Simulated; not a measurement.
# HgAl2Si2, PBE: a self-consistent calculation at fixed positions

Program: an electronic-structure code (development build), plane waves with its own PAW datasets. The cell is a known structure type with other elements put in, at an estimated volume. It was generated, and needn't be a real material.

## Input

Lengths are in Å, energies in eV and positions fractional. Keys for the starting density, mixing and convergence are left out.

```yaml
crystal:
  lattice:
    - [2.063186, 3.573543, 0.0]
    - [-2.063186, 3.573543, 0.0]
    - [0.0, 0.0, 6.543754]
  atoms:
    - { symbol: Hg, position: [0.0, 0.0, 0.0] }
    - { symbol: Al, position: [0.3333, 0.3334, 0.6432] }
    - { symbol: Al, position: [0.6667, 0.6666, 0.3568] }
    - { symbol: Si, position: [0.3333, 0.3334, 0.2617] }
    - { symbol: Si, position: [0.6667, 0.6666, 0.7383] }
kpoints:
  mp_grid: { grid: [5, 5, 3], shift: [0.0, 0.0, 0.5] }
magnetization:
  spin_polarized: false
scf:
  occupations: { method: fermi_dirac }
  lower_state_search: "off"
hamiltonian:
  pseudopotentials: { kind: paw }
  xc: pbe
basis:
  ecutwfc: 420
```

## Result

- Free energy: -16158.6468 eV per cell, -3231.7294 eV per atom (its zero depends on the PAW datasets)
- Energy extrapolated to zero smearing: -16158.6098 eV per cell
- Valence electrons: 34
- k-points at the start of the run: 24
- Spin: not polarised

Electrons near each atom are the smooth valence density's integral over a sphere (radii in Å: Hg 1.40, Al 1.40, Si 1.40). The spheres may overlap, only waves up to 11 Å⁻¹ are summed, and the values aren't ionic charges.

| Atom | Electrons |
|---|---|
| Hg 1 | 18.56 |
| Al 2 | 2.24 |
| Al 3 | 2.24 |
| Si 4 | 3.46 |
| Si 5 | 3.46 |

Long-wave Fourier components of the smooth valence density, as its integral over the cell times exp(-iG·r), in electrons:

| h k l | d, Å | Re | Im |
|---|---|---|---|
| 0 0 1 | 6.544 | 14.8 | 0.00 |
| 1 0 0 | 3.574 | 11.6 | 0.00 |
| 1 1 0 | 3.574 | 11.6 | 0.00 |
| 0 1 0 | 3.574 | 11.6 | 0.00 |
| 0 0 2 | 3.272 | 10.3 | 0.00 |
| 1 0 1 | 3.136 | 12.1 | 0.00 |
| 1 0 -1 | 3.136 | 14.8 | 0.00 |
| 1 1 1 | 3.136 | 14.8 | 0.00 |
| 1 1 -1 | 3.136 | 12.1 | 0.00 |
| 0 1 1 | 3.136 | 12.1 | 0.00 |
| 0 1 -1 | 3.136 | 14.8 | 0.00 |
| 1 0 2 | 2.413 | 10.6 | 0.00 |
| 1 0 -2 | 2.413 | 10.4 | 0.00 |
| 1 1 2 | 2.413 | 10.4 | 0.00 |

This state isn't known to be the ground state.
